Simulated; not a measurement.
# Ag2Na4O4, r2SCAN: a self-consistent calculation at fixed positions

Program: an electronic-structure code (development build), plane waves with its own PAW datasets. The cell is a known structure type with other elements put in, at an estimated volume. It was generated, and needn't be a real material.

## Input

Lengths are in Å, energies in eV and positions fractional. Keys for the starting density, mixing and convergence are left out.

```yaml
crystal:
  lattice:
    - [2.92237, 0.0, 0.0]
    - [1.461185, -5.254049, 0.0]
    - [0.0, 0.0, -8.580577]
  atoms:
    - { symbol: Ag, position: [0.1219, 0.7562, 0.0] }
    - { symbol: Ag, position: [0.8781, 0.2438, 0.5] }
    - { symbol: Na, position: [0.3944, 0.2112, 0.1526] }
    - { symbol: Na, position: [0.6056, 0.7888, 0.6526] }
    - { symbol: Na, position: [0.1479, 0.7042, 0.3306] }
    - { symbol: Na, position: [0.8521, 0.2958, 0.8306] }
    - { symbol: O, position: [0.4799, 0.0402, 0.4099] }
    - { symbol: O, position: [0.5201, 0.9598, 0.9099] }
    - { symbol: O, position: [0.2795, 0.441, 0.5922] }
    - { symbol: O, position: [0.7205, 0.559, 0.0922] }
kpoints:
  mp_grid: { grid: [6, 4, 2], shift: [0.0, 0.0, 0.0] }
magnetization:
  spin_polarized: false
scf:
  occupations: { method: fermi_dirac }
  lower_state_search: "off"
hamiltonian:
  pseudopotentials: { kind: paw }
  xc: r2scan
basis:
  ecutwfc: 500
```

## Result

- Free energy: -23433.6869 eV per cell, -2343.3687 eV per atom (its zero depends on the PAW datasets)
- Energy extrapolated to zero smearing: -23433.6071 eV per cell
- Valence electrons: 98
- k-points at the start of the run: 28
- Spin: not polarised

Electrons near each atom are the smooth valence density's integral over a sphere (radii in Å: Ag 1.40, Na 1.40, O 0.95). The spheres may overlap, only waves up to 11 Å⁻¹ are summed, and the values aren't ionic charges.

| Atom | Electrons |
|---|---|
| Ag 1 | 18.91 |
| Ag 2 | 18.91 |
| Na 3 | 8.40 |
| Na 4 | 8.40 |
| Na 5 | 8.37 |
| Na 6 | 8.37 |
| O 7 | 5.73 |
| O 8 | 5.73 |
| O 9 | 5.73 |
| O 10 | 5.73 |

Long-wave Fourier components of the smooth valence density, as its integral over the cell times exp(-iG·r), in electrons:

| h k l | d, Å | Re | Im |
|---|---|---|---|
| 0 1 0 | 5.254 | 1.03 | 0.00 |
| 0 1 1 | 4.481 | 1.39 | 21.0 |
| 0 1 -1 | 4.481 | -1.39 | 21.0 |
| 0 0 2 | 4.290 | 26.2 | -1.50 |
| 0 1 2 | 3.323 | 2.36 | 10.4 |
| 0 1 -2 | 3.323 | 2.36 | -10.4 |
| 1 0 0 | 2.816 | 4.58 | 0.00 |
| 1 1 0 | 2.816 | 4.58 | 0.00 |
| 1 0 1 | 2.675 | -11.3 | -7.82 |
| 1 0 -1 | 2.675 | 11.3 | -7.82 |
| 1 1 1 | 2.675 | 11.3 | 7.82 |
| 1 1 -1 | 2.675 | -11.3 | 7.82 |
| 0 2 0 | 2.627 | -30.9 | 0.00 |
| 0 1 3 | 2.512 | -2.90 | 44.1 |

This state isn't known to be the ground state.
